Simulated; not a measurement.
# Rh2Zn4, PBEsol: a self-consistent calculation at fixed positions

Program: an electronic-structure code (development build), plane waves with its own PAW datasets. The cell is a known structure type with other elements put in, at an estimated volume. It was generated, and needn't be a real material.

## Input

Lengths are in Å, energies in eV and positions fractional. Keys for the starting density, mixing and convergence are left out.

```yaml
crystal:
  lattice:
    - [0.0, 3.534243, 3.534243]
    - [3.534243, 0.0, 3.534243]
    - [3.534243, 3.534243, 0.0]
  atoms:
    - { symbol: Rh, position: [0.0, 0.0, 0.0] }
    - { symbol: Rh, position: [0.25, 0.25, 0.25] }
    - { symbol: Zn, position: [0.625, 0.625, 0.625] }
    - { symbol: Zn, position: [0.125, 0.625, 0.625] }
    - { symbol: Zn, position: [0.625, 0.625, 0.125] }
    - { symbol: Zn, position: [0.625, 0.125, 0.625] }
kpoints:
  mp_grid: { grid: [5, 5, 5], shift: [0.0, 0.0, 0.0] }
magnetization:
  spin_polarized: false
scf:
  occupations: { method: gaussian, width: 0.0143 }
  lower_state_search: "off"
hamiltonian:
  pseudopotentials: { kind: paw }
  xc: pbesol
basis:
  ecutwfc: 420
```

## Result

- Free energy: -25801.5981 eV per cell, -4300.2663 eV per atom (its zero depends on the PAW datasets)
- Energy extrapolated to zero smearing: -25801.5973 eV per cell
- Valence electrons: 82
- k-points at the start of the run: 10
- Spin: not polarised

Electrons near each atom are the smooth valence density's integral over a sphere (radii in Å: Rh 1.40, Zn 1.40). The spheres may overlap, only waves up to 11 Å⁻¹ are summed, and the values aren't ionic charges.

| Atom | Electrons |
|---|---|
| Rh 1 | 15.83 |
| Rh 2 | 15.83 |
| Zn 3 | 11.54 |
| Zn 4 | 11.54 |
| Zn 5 | 11.54 |
| Zn 6 | 11.54 |

Long-wave Fourier components of the smooth valence density, as its integral over the cell times exp(-iG·r), in electrons:

| h k l | d, Å | Re | Im |
|---|---|---|---|
| 1 1 1 | 4.081 | -0.61 | -0.61 |
| 0 0 1 | 4.081 | -0.61 | 0.61 |
| 0 1 0 | 4.081 | -0.61 | 0.61 |
| 1 0 0 | 4.081 | -0.61 | 0.61 |
| 1 1 2 | 2.499 | 17.9 | 0.00 |
| 1 2 1 | 2.499 | 17.9 | 0.00 |
| 1 -1 0 | 2.499 | 17.9 | 0.00 |
| 2 1 1 | 2.499 | 17.9 | 0.00 |
| 0 1 -1 | 2.499 | 17.9 | 0.00 |
| 1 0 -1 | 2.499 | 17.9 | 0.00 |
| 0 1 2 | 2.131 | 16.7 | 16.7 |
| 0 2 1 | 2.131 | 16.7 | 16.7 |
| 1 0 2 | 2.131 | 16.7 | 16.7 |
| 1 2 2 | 2.131 | 16.7 | -16.7 |

This state isn't known to be the ground state.
